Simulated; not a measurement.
# Bi16S12, r2SCAN: a self-consistent calculation at fixed positions

Program: an electronic-structure code (development build), plane waves with its own PAW datasets. The cell is strained, with displaced atoms. It was generated, and needn't be a real material.

## Input

Lengths are in Å, energies in eV and positions fractional. Keys for the starting density, mixing and convergence are left out.

```yaml
crystal:
  lattice:
    - [6.270582, 3.627504, 6.1e-05]
    - [-4.18427, 7.261733, -0.011735]
    - [0.010302, -2.435957, 13.197989]
  atoms:
    - { symbol: Bi, position: [0.10994, 0.113181, 0.41516] }
    - { symbol: Bi, position: [0.053431, 0.606757, 0.426057] }
    - { symbol: Bi, position: [0.627986, 0.821274, 0.417779] }
    - { symbol: Bi, position: [0.599977, 0.33299, 0.40601] }
    - { symbol: Bi, position: [0.431623, 0.627252, 0.609681] }
    - { symbol: Bi, position: [0.426193, 0.132668, 0.569416] }
    - { symbol: Bi, position: [0.949496, 0.39875, 0.58126] }
    - { symbol: Bi, position: [0.943015, 0.909716, 0.595897] }
    - { symbol: Bi, position: [0.14262, 0.217862, 0.857041] }
    - { symbol: Bi, position: [0.12392, 0.747043, 0.865398] }
    - { symbol: Bi, position: [0.618315, 0.969484, 0.86571] }
    - { symbol: Bi, position: [0.604453, 0.416439, 0.850551] }
    - { symbol: Bi, position: [0.333595, 0.538995, 0.143784] }
    - { symbol: Bi, position: [0.344546, 0.048563, 0.165658] }
    - { symbol: Bi, position: [0.861152, 0.248283, 0.121119] }
    - { symbol: Bi, position: [0.917431, 0.781886, 0.142265] }
    - { symbol: S, position: [0.023906, 0.017127, 0.997618] }
    - { symbol: S, position: [0.053344, 0.466577, 0.008765] }
    - { symbol: S, position: [0.493614, 0.726512, 0.996087] }
    - { symbol: S, position: [0.470386, 0.260507, 0.020327] }
    - { symbol: S, position: [0.1996, 0.275196, 0.275412] }
    - { symbol: S, position: [0.259835, 0.815638, 0.265966] }
    - { symbol: S, position: [0.752437, 0.069271, 0.244214] }
    - { symbol: S, position: [0.685161, 0.553482, 0.2818] }
    - { symbol: S, position: [0.293314, 0.4542, 0.721724] }
    - { symbol: S, position: [0.270034, 0.956268, 0.735261] }
    - { symbol: S, position: [0.773792, 0.151647, 0.746189] }
    - { symbol: S, position: [0.797529, 0.695251, 0.731393] }
kpoints:
  mp_grid: { grid: [3, 2, 2], shift: [0.5, 0.0, 0.0] }
magnetization:
  spin_polarized: false
scf:
  occupations: { method: fermi_dirac }
  lower_state_search: "off"
hamiltonian:
  pseudopotentials: { kind: paw }
  xc: r2scan
basis:
  ecutwfc: 500
```

## Result

- Free energy: -209446.4897 eV per cell, -7480.2318 eV per atom (its zero depends on the PAW datasets)
- Energy extrapolated to zero smearing: -209446.2833 eV per cell
- Valence electrons: 312
- k-points at the start of the run: 8
- Spin: not polarised

Electrons near each atom are the smooth valence density's integral over a sphere (radii in Å: Bi 1.40, S 1.32). The spheres may overlap, only waves up to 11 Å⁻¹ are summed, and the values aren't ionic charges.

| Atom | Electrons |
|---|---|
| Bi 1 | 12.80 |
| Bi 2 | 12.72 |
| Bi 3 | 12.71 |
| Bi 4 | 12.68 |
| Bi 5 | 12.71 |
| Bi 6 | 12.76 |
| Bi 7 | 12.74 |
| Bi 8 | 12.70 |
| Bi 9 | 12.64 |
| Bi 10 | 12.58 |
| Bi 11 | 12.58 |
| Bi 12 | 12.60 |
| Bi 13 | 12.65 |
| Bi 14 | 12.69 |
| Bi 15 | 12.66 |
| Bi 16 | 12.60 |
| S 17 | 5.25 |
| S 18 | 5.28 |
| S 19 | 5.12 |
| S 20 | 5.19 |
| S 21 | 5.33 |
| S 22 | 5.27 |
| S 23 | 5.23 |
| S 24 | 5.20 |
| S 25 | 5.28 |
| S 26 | 5.21 |
| S 27 | 5.23 |
| S 28 | 5.14 |

Long-wave Fourier components of the smooth valence density, as its integral over the cell times exp(-iG·r), in electrons:

| h k l | d, Å | Re | Im |
|---|---|---|---|
| 0 0 1 | 13.195 | -8.15 | 0.30 |
| 0 1 0 | 8.274 | 6.89 | -7.97 |
| 0 1 -1 | 7.574 | 6.13 | -2.63 |
| 1 0 0 | 7.214 | 6.48 | -10.2 |
| 0 0 2 | 6.598 | 7.41 | -1.11 |
| 1 0 -1 | 6.588 | 0.60 | -2.90 |
| 0 1 1 | 6.555 | 2.50 | -3.69 |
| 1 0 1 | 6.100 | -0.67 | -10.2 |
| 0 1 -2 | 5.613 | -8.38 | -6.40 |
| 1 -1 0 | 5.472 | 7.32 | -5.04 |
| 1 1 0 | 5.403 | 4.19 | 6.27 |
| 1 1 -1 | 5.333 | 16.3 | 3.83 |
| 1 -1 1 | 5.121 | -7.35 | 6.67 |
| 1 0 -2 | 5.106 | 15.6 | 10.6 |

This state isn't known to be the ground state.
